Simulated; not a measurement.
# H4K2NGe, r2SCAN: a self-consistent calculation at fixed positions

Program: an electronic-structure code (development build), plane waves with its own PAW datasets. The cell is a crystal's, with a point defect. It was generated, and needn't be a real material.

## Input

Lengths are in Å, energies in eV and positions fractional. Keys for the starting density, mixing and convergence are left out.

```yaml
crystal:
  lattice:
    - [4.766751, -0.000749, -0.001388]
    - [-0.000637, 4.055722, 0.003453]
    - [-0.65553, 0.005578, 6.436093]
  atoms:
    - { symbol: H, position: [0.307677, 0.045797, 0.902626] }
    - { symbol: H, position: [0.696358, 0.49447, 0.106128] }
    - { symbol: H, position: [0.716593, 0.957152, 0.139149] }
    - { symbol: H, position: [0.293701, 0.451479, 0.871087] }
    - { symbol: K, position: [0.225003, 0.229123, 0.294353] }
    - { symbol: K, position: [0.780636, 0.77164, 0.722335] }
    - { symbol: "N", position: [0.255315, 0.235914, 0.782482] }
    - { symbol: Ge, position: [0.709342, 0.73125, 0.224915] }
kpoints:
  mp_grid: { grid: [4, 5, 3], shift: [0.5, 0.5, 0.5] }
magnetization:
  spin_polarized: false
scf:
  occupations: { method: fermi_dirac }
  lower_state_search: "off"
hamiltonian:
  pseudopotentials: { kind: paw }
  xc: r2scan
basis:
  ecutwfc: 500
```

## Result

- Free energy: -7831.7203 eV per cell, -978.9650 eV per atom (its zero depends on the PAW datasets)
- Energy extrapolated to zero smearing: -7831.6915 eV per cell
- Valence electrons: 41
- k-points at the start of the run: 30
- Spin: not polarised

Electrons near each atom are the smooth valence density's integral over a sphere (radii in Å: H 0.66, K 1.40, N 1.02, Ge 1.40). The spheres may overlap, only waves up to 11 Å⁻¹ are summed, and the values aren't ionic charges.

| Atom | Electrons |
|---|---|
| H 1 | 0.85 |
| H 2 | 0.96 |
| H 3 | 1.23 |
| H 4 | 0.92 |
| K 5 | 7.90 |
| K 6 | 7.84 |
| N 7 | 5.05 |
| Ge 8 | 14.08 |

Long-wave Fourier components of the smooth valence density, as its integral over the cell times exp(-iG·r), in electrons:

| h k l | d, Å | Re | Im |
|---|---|---|---|
| 0 0 1 | 6.436 | 2.08 | -7.84 |
| 1 0 0 | 4.742 | -1.73 | 7.25 |
| 0 1 0 | 4.056 | 0.69 | 6.66 |
| 1 0 -1 | 4.018 | -6.44 | -1.36 |
| 1 0 1 | 3.645 | 3.37 | 4.36 |
| 0 1 1 | 3.434 | 3.29 | 2.57 |
| 0 1 -1 | 3.429 | -4.22 | -0.35 |
| 0 0 2 | 3.218 | -22.4 | -0.79 |
| 1 -1 0 | 3.082 | 24.4 | 0.70 |
| 1 1 0 | 3.082 | -23.2 | -3.57 |
| 1 -1 -1 | 2.856 | -1.91 | 5.77 |
| 1 1 -1 | 2.853 | 5.91 | -5.72 |
| 1 0 -2 | 2.798 | -9.52 | -6.82 |
| 1 1 1 | 2.712 | -6.13 | 4.62 |

This state isn't known to be the ground state.
